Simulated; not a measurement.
# CuCd2P2O8, a composed functional: a self-consistent calculation at fixed positions

Program: an electronic-structure code (development build), plane waves with its own PAW datasets. The cell is strained, with displaced atoms. It was generated, and needn't be a real material. It carries a charge of +2 e.

## Input

Lengths are in Å, energies in eV and positions fractional. Keys for the starting density, mixing and convergence are left out.

```yaml
crystal:
  lattice:
    - [4.619486, -0.000836, 0.000393]
    - [1.843203, 5.043978, -0.000291]
    - [0.414444, 1.71584, 6.224544]
  atoms:
    - { symbol: Cu, position: [0.985376, 0.013483, 0.99073] }
    - { symbol: Cd, position: [0.304136, 0.268955, 0.31791] }
    - { symbol: Cd, position: [0.713515, 0.727381, 0.689748] }
    - { symbol: P, position: [0.373883, 0.326075, 0.784745] }
    - { symbol: P, position: [0.619055, 0.681898, 0.209407] }
    - { symbol: O, position: [0.815405, 0.378869, 0.320486] }
    - { symbol: O, position: [0.22207, 0.618175, 0.666684] }
    - { symbol: O, position: [0.318342, 0.700213, 0.168877] }
    - { symbol: O, position: [0.689611, 0.305682, 0.835999] }
    - { symbol: O, position: [0.228174, 0.22863, 0.997349] }
    - { symbol: O, position: [0.758111, 0.77362, 0.003137] }
    - { symbol: O, position: [0.370208, 0.124802, 0.663741] }
    - { symbol: O, position: [0.614312, 0.871813, 0.349952] }
kpoints:
  mp_grid: { grid: [4, 4, 3], shift: [0.5, 0.0, 0.0] }
magnetization:
  spin_polarized: false
scf:
  occupations: { method: cold, width: 0.0305 }
  lower_state_search: "off"
hamiltonian:
  pseudopotentials: { kind: paw }
  xc: { exchange: { b88: 0.33, slater: 0.67 }, correlation: lyp }
total_charge: 2
basis:
  ecutwfc: 420
```

## Result

- Free energy: -28733.2560 eV per cell, -2210.2505 eV per atom (its zero depends on the PAW datasets)
- Energy extrapolated to zero smearing: -28733.2555 eV per cell
- Valence electrons: 115
- k-points at the start of the run: 24
- Spin: not polarised

Electrons near each atom are the smooth valence density's integral over a sphere (radii in Å: Cu 1.40, Cd 1.40, P 1.39, O 0.95). The spheres may overlap, only waves up to 11 Å⁻¹ are summed, and the values aren't ionic charges.

| Atom | Electrons |
|---|---|
| Cu 1 | 19.22 |
| Cd 2 | 18.78 |
| Cd 3 | 18.76 |
| P 4 | 10.56 |
| P 5 | 10.78 |
| O 6 | 5.73 |
| O 7 | 5.82 |
| O 8 | 5.98 |
| O 9 | 5.93 |
| O 10 | 5.84 |
| O 11 | 5.91 |
| O 12 | 5.86 |
| O 13 | 5.83 |

Long-wave Fourier components of the smooth valence density, as the integral over the cell of the density times exp(-iG·r), in electrons:

| h k l | d, Å | Re | Im |
|---|---|---|---|
| 0 0 1 | 6.225 | 10.5 | 1.33 |
| 0 1 0 | 4.863 | 7.31 | -1.29 |
| 0 1 1 | 4.448 | 0.60 | -0.57 |
| 1 0 0 | 4.337 | -4.35 | 1.31 |
| 1 1 0 | 3.975 | -19.4 | -0.52 |
| 1 1 1 | 3.678 | 23.0 | -0.41 |
| 1 0 -1 | 3.613 | 36.5 | 0.91 |
| 1 0 1 | 3.506 | 2.37 | 4.14 |
| 0 1 -1 | 3.417 | 30.3 | -1.73 |
| 0 0 2 | 3.112 | -11.6 | 2.45 |
| 1 1 -1 | 3.096 | 23.5 | -1.52 |
| 0 1 2 | 3.010 | 49.0 | 0.68 |
| 1 -1 0 | 2.799 | 36.0 | 2.31 |
| 1 -1 -1 | 2.737 | 7.48 | 0.50 |

This state isn't known to be the ground state.
